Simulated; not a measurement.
# Ti4O6, a composed functional: a self-consistent calculation at fixed positions

Program: an electronic-structure code (development build), plane waves with its own PAW datasets. The cell is strained, with displaced atoms. It was generated, and needn't be a real material.

## Input

Lengths are in Å, energies in eV and positions fractional. Keys for the starting density, mixing and convergence are left out.

```yaml
crystal:
  lattice:
    - [5.29907178, -0.05255986, 0.00288894]
    - [2.85526178, 4.31043236, 0.08966135]
    - [2.88596052, 1.58814199, 4.1347677]
  atoms:
    - { symbol: Ti, position: [0.1111784, 0.09957204, 0.0888596], spin: 1.0 }
    - { symbol: Ti, position: [0.37873501, 0.40239701, 0.40644355], spin: 1.0 }
    - { symbol: Ti, position: [0.91650719, 0.91874633, 0.88571339], spin: 1.0 }
    - { symbol: Ti, position: [0.6067651, 0.60619298, 0.5938963], spin: 1.0 }
    - { symbol: O, position: [0.7223302, 0.78789103, 0.24621688] }
    - { symbol: O, position: [0.28103423, 0.70184315, 0.77588804] }
    - { symbol: O, position: [0.8038072, 0.23935994, 0.72740789] }
    - { symbol: O, position: [0.29175629, 0.21680657, 0.74040155] }
    - { symbol: O, position: [0.75312782, 0.28587189, 0.2011728] }
    - { symbol: O, position: [0.20665614, 0.7337257, 0.29674769] }
kpoints:
  mp_grid: { grid: [4, 5, 5], shift: [0.5, 0.5, 0.5] }
magnetization:
  spin_polarized: true
scf:
  occupations: { method: fermi_dirac, width: 0.0944 }
hamiltonian:
  pseudopotentials: { kind: paw }
  xc: { exchange: { pbe: 0.23, b88: 0.77 }, correlation: pbe }
basis:
  ecutwfc: 420
```

## Result

- Free energy: -13389.3827 eV per cell, -1338.9383 eV per atom (its zero depends on the PAW datasets)
- Energy extrapolated to zero smearing: -13389.3448 eV per cell
- Valence electrons: 84
- k-points at the start of the run: 50
- Spin: collinear, with every site's spin moment under 0.01 μB

Electrons near each atom are the smooth valence density's integral over a sphere (radii in Å: Ti 1.40, O 0.95). The spheres may overlap, only waves up to 11 Å⁻¹ are summed, and the values aren't ionic charges.

| Atom | Electrons |
|---|---|
| Ti 1 | 16.33 |
| Ti 2 | 17.17 |
| Ti 3 | 16.91 |
| Ti 4 | 16.99 |
| O 5 | 6.59 |
| O 6 | 6.64 |
| O 7 | 7.05 |
| O 8 | 6.88 |
| O 9 | 6.29 |
| O 10 | 6.87 |

Long-wave Fourier components of the smooth valence density, as its integral over the cell times exp(-iG·r), in electrons:

| h k l | d, Å | Re | Im |
|---|---|---|---|
| 1 1 1 | 4.395 | 4.23 | 0.39 |
| 1 0 0 | 4.181 | 1.08 | -1.76 |
| 0 0 1 | 4.099 | -0.56 | 1.41 |
| 0 1 0 | 4.008 | 0.10 | -0.61 |
| 0 1 1 | 3.649 | 21.2 | -0.72 |
| 1 0 1 | 3.605 | 19.1 | 0.86 |
| 1 1 0 | 3.566 | 19.1 | -0.43 |
| 2 1 1 | 2.646 | -29.3 | 0.89 |
| 1 1 2 | 2.636 | -29.0 | 0.14 |
| 1 2 1 | 2.573 | -28.3 | 1.66 |
| 1 0 -1 | 2.528 | 17.1 | 0.83 |
| 1 -1 0 | 2.498 | 17.9 | 2.27 |
| 0 1 -1 | 2.437 | 16.7 | -3.00 |
| 2 1 2 | 2.263 | 0.06 | 1.66 |

This state isn't known to be the ground state.
